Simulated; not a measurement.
# H2, a composed functional: a self-consistent calculation at fixed positions

Program: an electronic-structure code (development build), plane waves with its own PAW datasets. The system is an isolated atom, molecule or cluster in a periodic box.

## Input

Lengths are in Å, energies in eV and positions fractional. Keys for the starting density, mixing and convergence are left out.

```yaml
crystal:
  lattice:
    - [11.801062, 0.0, 0.0]
    - [0.0, 11.81779, 0.0]
    - [0.0, 0.0, 11.369978]
  atoms:
    - { symbol: H, position: [0.473862214, 0.505264553, 0.507944313], spin: 1.0 }
    - { symbol: H, position: [0.526137786, 0.494735447, 0.492055687], spin: 1.0 }
kpoints:
  mp_grid: { grid: [1, 1, 1], shift: [0, 0, 0] }
magnetization:
  spin_polarized: true
scf:
  occupations: { method: fermi_dirac }
hamiltonian:
  pseudopotentials: { kind: paw }
  xc:
    exchange: pbe
    correlation: pbe
    exx: { coeff: 0.168, omega: 0.158 }
basis:
  ecutwfc: 420
```

## Result

- Free energy: -31.5972 eV per cell, -15.7986 eV per atom (its zero depends on the PAW datasets)
- Valence electrons: 2
- k-points at the start of the run: 1
- Spin: collinear, with every site's spin moment under 0.01 μB

Electrons near each atom are the smooth valence density's integral over a sphere (radii in Å: H 0.66). The spheres may overlap, only waves up to 11 Å⁻¹ are summed, and the values aren't ionic charges.

| Atom | Electrons |
|---|---|
| H 1 | 0.88 |
| H 2 | 0.88 |

Long-wave Fourier components of the smooth valence density, as its integral over the cell times exp(-iG·r), in electrons:

| h k l | d, Å | Re | Im |
|---|---|---|---|
| 0 1 0 | 11.818 | -1.94 | 0.00 |
| 1 0 0 | 11.801 | -1.93 | 0.00 |
| 0 0 1 | 11.370 | -1.94 | 0.00 |
| 1 1 0 | 8.351 | 1.88 | 0.00 |
| 1 -1 0 | 8.351 | 1.87 | 0.00 |
| 0 1 1 | 8.194 | 1.88 | 0.00 |
| 0 1 -1 | 8.194 | 1.88 | 0.00 |
| 1 0 1 | 8.188 | 1.88 | 0.00 |
| 1 0 -1 | 8.188 | 1.86 | 0.00 |
| 1 1 1 | 6.730 | -1.83 | 0.00 |
| 1 1 -1 | 6.730 | -1.82 | 0.00 |
| 1 -1 1 | 6.730 | -1.82 | 0.00 |
| 1 -1 -1 | 6.730 | -1.80 | 0.00 |
| 0 2 0 | 5.909 | 1.79 | 0.00 |

This state isn't known to be the ground state.
